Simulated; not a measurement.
# CaK, a composed functional: a self-consistent calculation at fixed positions

Program: an electronic-structure code (development build), plane waves with its own PAW datasets. The cell is a known structure type with other elements put in, at an estimated volume. It was generated, and needn't be a real material.

## Input

Lengths are in Å, energies in eV and positions fractional. Keys for the starting density, mixing and convergence are left out.

```yaml
crystal:
  lattice:
    - [0.0, 3.267535, 3.267535]
    - [3.267535, 0.0, 3.267535]
    - [3.267535, 3.267535, 0.0]
  atoms:
    - { symbol: Ca, position: [0.0, 0.0, 0.0] }
    - { symbol: K, position: [0.5, 0.5, 0.5] }
kpoints:
  mp_grid: { grid: [5, 5, 5], shift: [0.0, 0.0, 0.0] }
magnetization:
  spin_polarized: false
scf:
  occupations: { method: fermi_dirac }
  lower_state_search: "off"
hamiltonian:
  pseudopotentials: { kind: paw }
  xc: { exchange: rpw86, correlation: lyp }
basis:
  ecutwfc: 420
```

## Result

- Free energy: -3391.9767 eV per cell, -1695.9883 eV per atom (its zero depends on the PAW datasets)
- Energy extrapolated to zero smearing: -3391.9270 eV per cell
- Valence electrons: 19
- k-points at the start of the run: 10
- Spin: not polarised

Electrons near each atom are the smooth valence density's integral over a sphere (radii in Å: Ca 1.40, K 1.40). The spheres may overlap, only waves up to 11 Å⁻¹ are summed, and the values aren't ionic charges.

| Atom | Electrons |
|---|---|
| Ca 1 | 8.46 |
| K 2 | 7.96 |

Long-wave Fourier components of the smooth valence density, as its integral over the cell times exp(-iG·r), in electrons:

| h k l | d, Å | Re | Im |
|---|---|---|---|
| 0 0 1 | 3.773 | 0.61 | 0.00 |
| 0 1 0 | 3.773 | 0.61 | 0.00 |
| 1 0 0 | 3.773 | 0.61 | 0.00 |
| 1 1 1 | 3.773 | 0.61 | 0.00 |
| 0 1 1 | 3.268 | 11.2 | 0.00 |
| 1 0 1 | 3.268 | 11.2 | 0.00 |
| 1 1 0 | 3.268 | 11.2 | 0.00 |
| 1 2 1 | 2.311 | 8.17 | 0.00 |
| 2 1 1 | 2.311 | 8.17 | 0.00 |
| 0 1 -1 | 2.311 | 8.17 | 0.00 |
| 1 0 -1 | 2.311 | 8.17 | 0.00 |
| 1 1 2 | 2.311 | 8.17 | 0.00 |
| 1 -1 0 | 2.311 | 8.17 | 0.00 |
| 0 1 2 | 1.970 | 0.66 | 0.00 |

This state isn't known to be the ground state.
